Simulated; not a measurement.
# Ag2Al2S4, r2SCAN: a self-consistent calculation at fixed positions

Program: an electronic-structure code (development build), plane waves with its own PAW datasets. The cell matches entry 1509153 of the Crystallography Open Database, at 1.038 times its volume per atom.

## Input

Lengths are in Å, energies in eV and positions fractional. Keys for the starting density, mixing and convergence are left out.

```yaml
crystal:
  lattice:
    - [-2.88334823, 2.88334823, 5.19458347]
    - [2.88334823, -2.88334823, 5.19458347]
    - [2.88334823, 2.88334823, -5.19458347]
  atoms:
    - { symbol: Ag, position: [0.0, 0.0, 0.0] }
    - { symbol: Ag, position: [0.75, 0.25, 0.5] }
    - { symbol: Al, position: [0.5, 0.5, 0.0] }
    - { symbol: Al, position: [0.25, 0.75, 0.5] }
    - { symbol: S, position: [0.375, 0.425, 0.55] }
    - { symbol: S, position: [0.575, 0.125, 0.95] }
    - { symbol: S, position: [0.875, 0.825, 0.45] }
    - { symbol: S, position: [0.175, 0.625, 0.05] }
kpoints:
  mp_grid: { grid: [4, 4, 5], shift: [0.5, 0.5, 0.0] }
magnetization:
  spin_polarized: false
scf:
  occupations: { method: fermi_dirac }
  lower_state_search: "off"
hamiltonian:
  pseudopotentials: { kind: paw }
  xc: r2scan
basis:
  ecutwfc: 500
```

## Result

- Free energy: -19919.2582 eV per cell, -2489.9073 eV per atom (its zero depends on the PAW datasets)
- Energy extrapolated to zero smearing: -19919.2582 eV per cell
- Valence electrons: 68
- k-points at the start of the run: 26
- Spin: not polarised

Electrons near each atom are the smooth valence density's integral over a sphere (radii in Å: Ag 1.40, Al 1.40, S 1.32). The spheres may overlap, only waves up to 11 Å⁻¹ are summed, and the values aren't ionic charges.

| Atom | Electrons |
|---|---|
| Ag 1 | 18.00 |
| Ag 2 | 18.00 |
| Al 3 | 2.46 |
| Al 4 | 2.46 |
| S 5 | 5.51 |
| S 6 | 5.51 |
| S 7 | 5.51 |
| S 8 | 5.51 |

Long-wave Fourier components of the smooth valence density, as its integral over the cell times exp(-iG·r), in electrons:

| h k l | d, Å | Re | Im |
|---|---|---|---|
| 0 1 0 | 5.042 | 12.7 | -12.7 |
| 0 1 -1 | 5.042 | 12.7 | 12.7 |
| 1 0 0 | 5.042 | 12.7 | 12.7 |
| 1 0 -1 | 5.042 | 12.7 | -12.7 |
| 0 2 -1 | 3.208 | 27.6 | -11.3 |
| 1 1 0 | 3.208 | 27.6 | 11.3 |
| 1 1 -2 | 3.208 | 27.6 | 11.3 |
| 2 0 -1 | 3.208 | 27.6 | -11.3 |
| 2 1 -2 | 2.969 | 13.4 | 13.4 |
| 1 2 -2 | 2.969 | 13.4 | -13.4 |
| 1 2 -1 | 2.969 | 13.4 | 13.4 |
| 2 1 -1 | 2.969 | 13.4 | -13.4 |
| 1 -1 1 | 2.883 | 16.5 | 0.00 |
| 1 -1 -1 | 2.883 | 16.5 | 0.00 |

This state isn't known to be the ground state.
